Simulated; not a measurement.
# RuV2O6, r2SCAN: a self-consistent calculation at fixed positions

Program: an electronic-structure code (development build), plane waves with its own PAW datasets. The cell is a known structure type with other elements put in, at an estimated volume. It was generated, and needn't be a real material.

## Input

Lengths are in Å, energies in eV and positions fractional. Keys for the starting density, mixing and convergence are left out.

```yaml
crystal:
  lattice:
    - [0.0, 3.516071, 0.0]
    - [4.638647, -1.758035, 0.0]
    - [2.439419, 0.0, -6.177008]
  atoms:
    - { symbol: Ru, position: [0.0, 0.0, 0.0] }
    - { symbol: V, position: [0.8148, 0.6126, 0.6554] }
    - { symbol: V, position: [0.2022, 0.3874, 0.3446] }
    - { symbol: O, position: [0.673, 0.308, 0.89] }
    - { symbol: O, position: [0.365, 0.692, 0.11] }
    - { symbol: O, position: [0.978, 0.93, 0.723] }
    - { symbol: O, position: [0.048, 0.07, 0.277] }
    - { symbol: O, position: [0.708, 0.384, 0.436] }
    - { symbol: O, position: [0.324, 0.616, 0.564] }
kpoints:
  mp_grid: { grid: [6, 4, 3], shift: [0.5, 0.0, 0.5] }
magnetization:
  spin_polarized: false
scf:
  occupations: { method: fermi_dirac }
  lower_state_search: "off"
hamiltonian:
  pseudopotentials: { kind: paw }
  xc: r2scan
basis:
  ecutwfc: 500
```

## Result

- Free energy: -15139.1471 eV per cell, -1682.1275 eV per atom (its zero depends on the PAW datasets)
- Energy extrapolated to zero smearing: -15139.1103 eV per cell
- Valence electrons: 78
- k-points at the start of the run: 36
- Spin: not polarised

Electrons near each atom are the smooth valence density's integral over a sphere (radii in Å: Ru 1.40, V 1.40, O 0.95). The spheres may overlap, only waves up to 11 Å⁻¹ are summed, and the values aren't ionic charges.

| Atom | Electrons |
|---|---|
| Ru 1 | 15.10 |
| V 2 | 14.30 |
| V 3 | 14.30 |
| O 4 | 5.75 |
| O 5 | 5.75 |
| O 6 | 5.77 |
| O 7 | 5.77 |
| O 8 | 5.81 |
| O 9 | 5.81 |

Long-wave Fourier components of the smooth valence density, as its integral over the cell times exp(-iG·r), in electrons:

| h k l | d, Å | Re | Im |
|---|---|---|---|
| 0 0 1 | 6.177 | -2.38 | 0.00 |
| 0 1 1 | 4.370 | 11.7 | 0.00 |
| 0 1 0 | 4.314 | -5.06 | 0.00 |
| 1 0 0 | 3.256 | 16.6 | -0.08 |
| 1 -1 0 | 3.256 | 16.6 | -0.08 |
| 0 1 2 | 3.110 | 25.5 | 0.00 |
| 0 0 2 | 3.088 | 2.93 | 0.00 |
| 1 0 1 | 3.061 | -11.9 | 1.54 |
| 1 -1 -1 | 3.061 | -11.9 | 1.54 |
| 0 1 -1 | 3.050 | 28.6 | 0.00 |
| 1 0 -1 | 2.729 | 18.6 | -0.58 |
| 1 -1 1 | 2.729 | 18.6 | -0.58 |
| 1 0 2 | 2.414 | -2.31 | 1.53 |
| 1 -1 -2 | 2.414 | -2.31 | 1.53 |

This state isn't known to be the ground state.
